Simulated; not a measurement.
# Ni2La3N3B2, PBE: a self-consistent calculation at fixed positions

Program: an electronic-structure code (development build), plane waves with its own PAW datasets. The cell is disordered. It was generated, and needn't be a real material.

## Input

Lengths are in Å, energies in eV and positions fractional. Keys for the starting density, mixing and convergence are left out.

```yaml
crystal:
  lattice:
    - [5.800107, 0.275469, 1.630952]
    - [0.122846, 6.336584, 0.313831]
    - [-0.370665, 0.809421, 4.109642]
  atoms:
    - { symbol: Ni, position: [0.192364, 0.025176, 0.624088] }
    - { symbol: Ni, position: [0.099434, 0.584931, 0.756503] }
    - { symbol: La, position: [0.41571, 0.410296, 0.296905] }
    - { symbol: La, position: [0.611283, 0.819808, 0.691281] }
    - { symbol: "N", position: [0.785682, 0.672745, 0.197105] }
    - { symbol: "N", position: [0.785076, 0.455546, 0.686202] }
    - { symbol: "N", position: [0.148331, 0.786894, 0.038216] }
    - { symbol: La, position: [0.925845, 0.186094, 0.141272] }
    - { symbol: B, position: [0.65408, 0.209713, 0.73011] }
    - { symbol: B, position: [0.469587, 0.033563, 0.156695] }
kpoints:
  mp_grid: { grid: [3, 3, 5], shift: [0.0, 0.0, 0.5] }
magnetization:
  spin_polarized: false
scf:
  occupations: { method: fermi_dirac }
  lower_state_search: "off"
hamiltonian:
  pseudopotentials: { kind: paw }
  xc: pbe
basis:
  ecutwfc: 420
```

## Result

- Free energy: -31888.7427 eV per cell, -3188.8743 eV per atom (its zero depends on the PAW datasets)
- Energy extrapolated to zero smearing: -31888.6458 eV per cell
- Valence electrons: 90
- k-points at the start of the run: 23
- Spin: not polarised

Electrons near each atom are the smooth valence density's integral over a sphere (radii in Å: Ni 1.38, La 1.40, N 1.02, B 1.15). The spheres may overlap, only waves up to 11 Å⁻¹ are summed, and the values aren't ionic charges.

| Atom | Electrons |
|---|---|
| Ni 1 | 17.75 |
| Ni 2 | 17.56 |
| La 3 | 8.38 |
| La 4 | 8.49 |
| N 5 | 4.48 |
| N 6 | 4.69 |
| N 7 | 4.52 |
| La 8 | 8.41 |
| B 9 | 2.86 |
| B 10 | 2.56 |

Long-wave Fourier components of the smooth valence density, as its integral over the cell times exp(-iG·r), in electrons:

| h k l | d, Å | Re | Im |
|---|---|---|---|
| 0 1 0 | 6.158 | -0.43 | 5.56 |
| 1 0 0 | 5.920 | 14.1 | -13.6 |
| 1 1 0 | 4.343 | -1.86 | -4.12 |
| 1 -1 0 | 4.197 | -5.48 | -10.7 |
| 0 0 1 | 4.020 | -5.90 | 20.4 |
| 0 1 1 | 3.787 | -17.4 | 2.64 |
| 1 0 1 | 3.635 | 16.0 | 19.3 |
| 1 1 1 | 3.499 | 4.22 | 2.40 |
| 1 0 -1 | 3.084 | -9.04 | -5.47 |
| 0 2 0 | 3.079 | 13.8 | -13.3 |
| 0 1 -1 | 3.061 | 1.64 | 4.38 |
| 2 0 0 | 2.960 | -7.32 | -20.3 |
| 1 -1 -1 | 2.950 | -14.3 | 22.1 |
| 1 -1 1 | 2.858 | -1.60 | -7.22 |

This state isn't known to be the ground state.
